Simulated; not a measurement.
# Pr5Se8Tl, PBE: a self-consistent calculation at fixed positions

Program: an electronic-structure code (development build), plane waves with its own PAW datasets. The cell is a known structure type with other elements put in, then strained and with its atoms displaced. It was generated, and needn't be a real material.

## Input

Lengths are in Å, energies in eV and positions fractional. Keys for the starting density, mixing and convergence are left out.

```yaml
crystal:
  lattice:
    - [0.009318, 3.771327, -0.082788]
    - [9.937673, -1.861256, -0.183544]
    - [2.566369, 0.209804, -10.180334]
  atoms:
    - { symbol: Pr, position: [0.150822, 0.302882, 0.516978] }
    - { symbol: Pr, position: [0.842161, 0.706904, 0.492244] }
    - { symbol: Pr, position: [0.808011, 0.586233, 0.85202] }
    - { symbol: Pr, position: [0.245969, 0.434526, 0.155195] }
    - { symbol: Se, position: [0.604376, 0.309864, 0.002381] }
    - { symbol: Se, position: [0.34984, 0.680835, 0.98862] }
    - { symbol: Se, position: [0.903896, 0.847173, 0.671901] }
    - { symbol: Se, position: [0.078061, 0.156977, 0.318289] }
    - { symbol: Pr, position: [0.475845, 0.013331, 0.50417] }
    - { symbol: Se, position: [0.282483, 0.502162, 0.659004] }
    - { symbol: Se, position: [0.754557, 0.493705, 0.32608] }
    - { symbol: Se, position: [0.602296, 0.15897, 0.691064] }
    - { symbol: Se, position: [0.386187, 0.828817, 0.298775] }
    - { symbol: Tl, position: [0.960608, 0.991027, 0.012139] }
kpoints:
  mp_grid: { grid: [5, 2, 2], shift: [0.0, 0.5, 0.0] }
magnetization:
  spin_polarized: false
scf:
  occupations: { method: cold, width: 0.0119 }
  lower_state_search: "off"
hamiltonian:
  pseudopotentials: { kind: paw }
  xc: pbe
basis:
  ecutwfc: 420
```

## Result

- Free energy: -89884.1714 eV per cell, -6420.2980 eV per atom (its zero depends on the PAW datasets)
- Energy extrapolated to zero smearing: -89884.1715 eV per cell
- Valence electrons: 206
- k-points at the start of the run: 10
- Spin: not polarised

Electrons near each atom are the smooth valence density's integral over a sphere (radii in Å: Pr 1.40, Se 1.40, Tl 1.40). The spheres may overlap, only waves up to 11 Å⁻¹ are summed, and the values aren't ionic charges.

| Atom | Electrons |
|---|---|
| Pr 1 | 10.58 |
| Pr 2 | 10.57 |
| Pr 3 | 10.59 |
| Pr 4 | 10.62 |
| Se 5 | 15.05 |
| Se 6 | 15.27 |
| Se 7 | 15.28 |
| Se 8 | 15.18 |
| Pr 9 | 10.60 |
| Se 10 | 15.15 |
| Se 11 | 15.18 |
| Se 12 | 15.17 |
| Se 13 | 15.06 |
| Tl 14 | 11.09 |

Long-wave Fourier components of the smooth valence density, as its integral over the cell times exp(-iG·r), in electrons:

| h k l | d, Å | Re | Im |
|---|---|---|---|
| 0 0 1 | 10.113 | -18.3 | -0.86 |
| 0 1 0 | 9.586 | -14.0 | 0.84 |
| 0 1 1 | 8.120 | -20.5 | 3.19 |
| 0 1 -1 | 6.183 | -7.34 | 0.80 |
| 0 1 2 | 5.063 | -7.32 | -3.05 |
| 0 0 2 | 5.056 | 6.96 | -4.93 |
| 0 2 1 | 4.861 | 11.1 | -1.52 |
| 0 2 0 | 4.793 | -0.68 | -1.98 |
| 0 2 2 | 4.060 | 4.65 | -5.62 |
| 0 1 -2 | 4.049 | 7.73 | 2.34 |
| 0 2 -1 | 3.944 | -14.4 | 0.42 |
| 1 -1 0 | 3.702 | 5.56 | 0.25 |
| 1 0 0 | 3.694 | -5.42 | -1.05 |
| 1 0 1 | 3.578 | -24.0 | -2.47 |

This state isn't known to be the ground state.
